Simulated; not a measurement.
# Ti6C4Al2, a composed functional: a self-consistent calculation at fixed positions

Program: an electronic-structure code (development build), plane waves with its own PAW datasets. The cell is disordered. It was generated, and needn't be a real material.

## Input

Lengths are in Å, energies in eV and positions fractional. Keys for the starting density, mixing and convergence are left out.

```yaml
crystal:
  lattice:
    - [5.413441, 1.455277, 0.393511]
    - [0.985666, 5.875821, 0.376899]
    - [0.166715, -0.301573, 5.074401]
  atoms:
    - { symbol: Ti, position: [0.74468, 0.872311, 0.47666] }
    - { symbol: Ti, position: [0.654204, 0.392311, 0.062402] }
    - { symbol: C, position: [0.198995, 0.636484, 0.728815] }
    - { symbol: C, position: [0.276158, 0.014624, 0.480491] }
    - { symbol: C, position: [0.982977, 0.384495, 0.794794] }
    - { symbol: C, position: [0.171003, 0.769442, 0.442984] }
    - { symbol: Ti, position: [0.404552, 0.263161, 0.703173] }
    - { symbol: Ti, position: [0.026795, 0.421338, 0.35505] }
    - { symbol: Ti, position: [0.854066, 0.813319, 0.969688] }
    - { symbol: Ti, position: [0.396982, 0.837383, 0.85646] }
    - { symbol: Al, position: [0.04077, 0.038845, 0.204426] }
    - { symbol: Al, position: [0.436976, 0.120099, 0.168968] }
kpoints:
  mp_grid: { grid: [4, 4, 4], shift: [0.5, 0.0, 0.0] }
magnetization:
  spin_polarized: false
scf:
  occupations: { method: fermi_dirac, width: 0.0251 }
  lower_state_search: "off"
hamiltonian:
  pseudopotentials: { kind: paw }
  xc:
    exchange: { pbe: { weight: 1.0, kappa: 0.994, mu: 0.2558 } }
    correlation: pbesol
basis:
  ecutwfc: 420
```

## Result

- Free energy: -17192.4522 eV per cell, -1432.7043 eV per atom (its zero depends on the PAW datasets)
- Energy extrapolated to zero smearing: -17192.4402 eV per cell
- Valence electrons: 94
- k-points at the start of the run: 32
- Spin: not polarised

Electrons near each atom are the smooth valence density's integral over a sphere (radii in Å: Ti 1.40, C 1.06, Al 1.40). The spheres may overlap, only waves up to 11 Å⁻¹ are summed, and the values aren't ionic charges.

| Atom | Electrons |
|---|---|
| Ti 1 | 11.45 |
| Ti 2 | 11.11 |
| C 3 | 3.96 |
| C 4 | 3.91 |
| C 5 | 3.53 |
| C 6 | 3.85 |
| Ti 7 | 11.47 |
| Ti 8 | 11.26 |
| Ti 9 | 11.43 |
| Ti 10 | 11.45 |
| Al 11 | 3.31 |
| Al 12 | 3.28 |

Long-wave Fourier components of the smooth valence density, as its integral over the cell times exp(-iG·r), in electrons:

| h k l | d, Å | Re | Im |
|---|---|---|---|
| 0 1 0 | 5.420 | 1.01 | 5.52 |
| 1 0 0 | 5.083 | -0.74 | 2.65 |
| 0 0 1 | 5.065 | 1.83 | 7.70 |
| 1 1 0 | 4.861 | -14.3 | 6.02 |
| 1 0 1 | 3.761 | 4.05 | -3.76 |
| 0 1 -1 | 3.755 | -0.23 | -2.36 |
| 0 1 1 | 3.649 | -7.47 | 7.52 |
| 1 1 1 | 3.618 | 8.91 | -6.56 |
| 1 0 -1 | 3.436 | -16.8 | 20.8 |
| 1 1 -1 | 3.406 | 17.3 | -4.00 |
| 1 -1 0 | 3.113 | -2.28 | -4.48 |
| 1 2 0 | 2.962 | -6.80 | 3.24 |
| 2 1 0 | 2.795 | -17.2 | 0.03 |
| 1 -1 1 | 2.742 | 2.74 | -8.24 |

This state isn't known to be the ground state.
